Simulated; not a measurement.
# Pb8S4, LDA: a self-consistent calculation at fixed positions

Program: an electronic-structure code (development build), plane waves with its own PAW datasets. The cell is a known structure type with other elements put in, at an estimated volume. It was generated, and needn't be a real material.

## Input

Lengths are in Å, energies in eV and positions fractional. Keys for the starting density, mixing and convergence are left out.

```yaml
crystal:
  lattice:
    - [7.554453, 0.0, 0.0]
    - [0.0, 4.659497, 0.0]
    - [0.0, 0.0, 8.194195]
  atoms:
    - { symbol: Pb, position: [0.0285, 0.2303, 0.4079] }
    - { symbol: Pb, position: [0.4715, 0.7697, 0.9079] }
    - { symbol: Pb, position: [0.5285, 0.2697, 0.5921] }
    - { symbol: Pb, position: [0.9715, 0.7303, 0.0921] }
    - { symbol: Pb, position: [0.1274, 0.4074, 0.821] }
    - { symbol: Pb, position: [0.3726, 0.5926, 0.321] }
    - { symbol: Pb, position: [0.6274, 0.0926, 0.179] }
    - { symbol: Pb, position: [0.8726, 0.9074, 0.679] }
    - { symbol: S, position: [0.221, 0.157, 0.145] }
    - { symbol: S, position: [0.279, 0.843, 0.645] }
    - { symbol: S, position: [0.721, 0.343, 0.855] }
    - { symbol: S, position: [0.779, 0.657, 0.355] }
kpoints:
  mp_grid: { grid: [3, 4, 3], shift: [0.0, 0.5, 0.5] }
magnetization:
  spin_polarized: false
scf:
  occupations: { method: gaussian, width: 0.0315 }
  lower_state_search: "off"
hamiltonian:
  pseudopotentials: { kind: paw }
  xc: lda
basis:
  ecutwfc: 420
```

## Result

- Free energy: -96295.9512 eV per cell, -8024.6626 eV per atom (its zero depends on the PAW datasets)
- Energy extrapolated to zero smearing: -96295.9477 eV per cell
- Valence electrons: 136
- k-points at the start of the run: 8
- Spin: not polarised

Electrons near each atom are the smooth valence density's integral over a sphere (radii in Å: Pb 1.40, S 1.32). The spheres may overlap, only waves up to 11 Å⁻¹ are summed, and the values aren't ionic charges.

| Atom | Electrons |
|---|---|
| Pb 1 | 12.07 |
| Pb 2 | 12.07 |
| Pb 3 | 12.07 |
| Pb 4 | 12.07 |
| Pb 5 | 12.07 |
| Pb 6 | 12.07 |
| Pb 7 | 12.07 |
| Pb 8 | 12.07 |
| S 9 | 5.29 |
| S 10 | 5.29 |
| S 11 | 5.29 |
| S 12 | 5.29 |

Long-wave Fourier components of the smooth valence density, as its integral over the cell times exp(-iG·r), in electrons:

| h k l | d, Å | Re | Im |
|---|---|---|---|
| 1 0 1 | 5.554 | 0.00 | 1.41 |
| 1 0 -1 | 5.554 | 0.00 | -1.41 |
| 0 0 2 | 4.097 | -12.6 | 0.00 |
| 0 1 1 | 4.050 | 0.00 | 15.0 |
| 0 1 -1 | 4.050 | 0.00 | 15.0 |
| 1 1 0 | 3.966 | 0.00 | 13.8 |
| 1 -1 0 | 3.966 | 0.00 | 13.8 |
| 2 0 0 | 3.777 | 19.7 | 0.00 |
| 1 0 2 | 3.602 | 12.5 | 0.00 |
| 1 0 -2 | 3.602 | -12.5 | 0.00 |
| 1 1 1 | 3.570 | -11.6 | -0.36 |
| 1 1 -1 | 3.570 | -11.6 | 0.36 |
| 1 -1 1 | 3.570 | -11.6 | 0.36 |
| 1 -1 -1 | 3.570 | -11.6 | -0.36 |

This state isn't known to be the ground state.
